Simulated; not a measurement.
# Zn2Ni2, a composed functional: a self-consistent calculation at fixed positions

Program: an electronic-structure code (development build), plane waves with its own PAW datasets. The cell is a known structure type with other elements put in, at an estimated volume. It was generated, and needn't be a real material.

## Input

Lengths are in Å, energies in eV and positions fractional. Keys for the starting density, mixing and convergence are left out.

```yaml
crystal:
  lattice:
    - [3.889407, 0.0, 0.0]
    - [0.0, 3.889407, 0.0]
    - [0.0, 0.0, 3.174135]
  atoms:
    - { symbol: Zn, position: [0.0, 0.5, 0.5] }
    - { symbol: Zn, position: [0.5, 0.0, 0.5] }
    - { symbol: Ni, position: [0.0, 0.0, 0.0] }
    - { symbol: Ni, position: [0.5, 0.5, 0.0] }
kpoints:
  mp_grid: { grid: [5, 5, 6], shift: [0.0, 0.0, 0.5] }
magnetization:
  spin_polarized: false
scf:
  occupations: { method: fermi_dirac }
  lower_state_search: "off"
hamiltonian:
  pseudopotentials: { kind: paw }
  xc: { exchange: r2scan, correlation: pbe }
basis:
  ecutwfc: 500
```

## Result

- Free energy: -18340.5180 eV per cell, -4585.1295 eV per atom (its zero depends on the PAW datasets)
- Energy extrapolated to zero smearing: -18340.4888 eV per cell
- Valence electrons: 60
- k-points at the start of the run: 18
- Spin: not polarised

Electrons near each atom are the smooth valence density's integral over a sphere (radii in Å: Zn 1.40, Ni 1.38). The spheres may overlap, only waves up to 11 Å⁻¹ are summed, and the values aren't ionic charges.

| Atom | Electrons |
|---|---|
| Zn 1 | 11.65 |
| Zn 2 | 11.65 |
| Ni 3 | 17.79 |
| Ni 4 | 17.79 |

Long-wave Fourier components of the smooth valence density, as its integral over the cell times exp(-iG·r), in electrons:

| h k l | d, Å | Re | Im |
|---|---|---|---|
| 0 0 1 | 3.174 | 10.6 | 0.00 |
| 1 1 0 | 2.750 | 10.0 | 0.00 |
| 1 -1 0 | 2.750 | 10.0 | 0.00 |
| 1 1 1 | 2.079 | 34.8 | 0.00 |
| 1 1 -1 | 2.079 | 34.8 | 0.00 |
| 1 -1 1 | 2.079 | 34.8 | 0.00 |
| 1 -1 -1 | 2.079 | 34.8 | 0.00 |
| 0 2 0 | 1.945 | 33.0 | 0.00 |
| 2 0 0 | 1.945 | 33.0 | 0.00 |
| 0 2 1 | 1.658 | 6.86 | 0.00 |
| 0 2 -1 | 1.658 | 6.86 | 0.00 |
| 2 0 1 | 1.658 | 6.86 | 0.00 |
| 2 0 -1 | 1.658 | 6.86 | 0.00 |
| 0 0 2 | 1.587 | 27.1 | 0.00 |

This state isn't known to be the ground state.
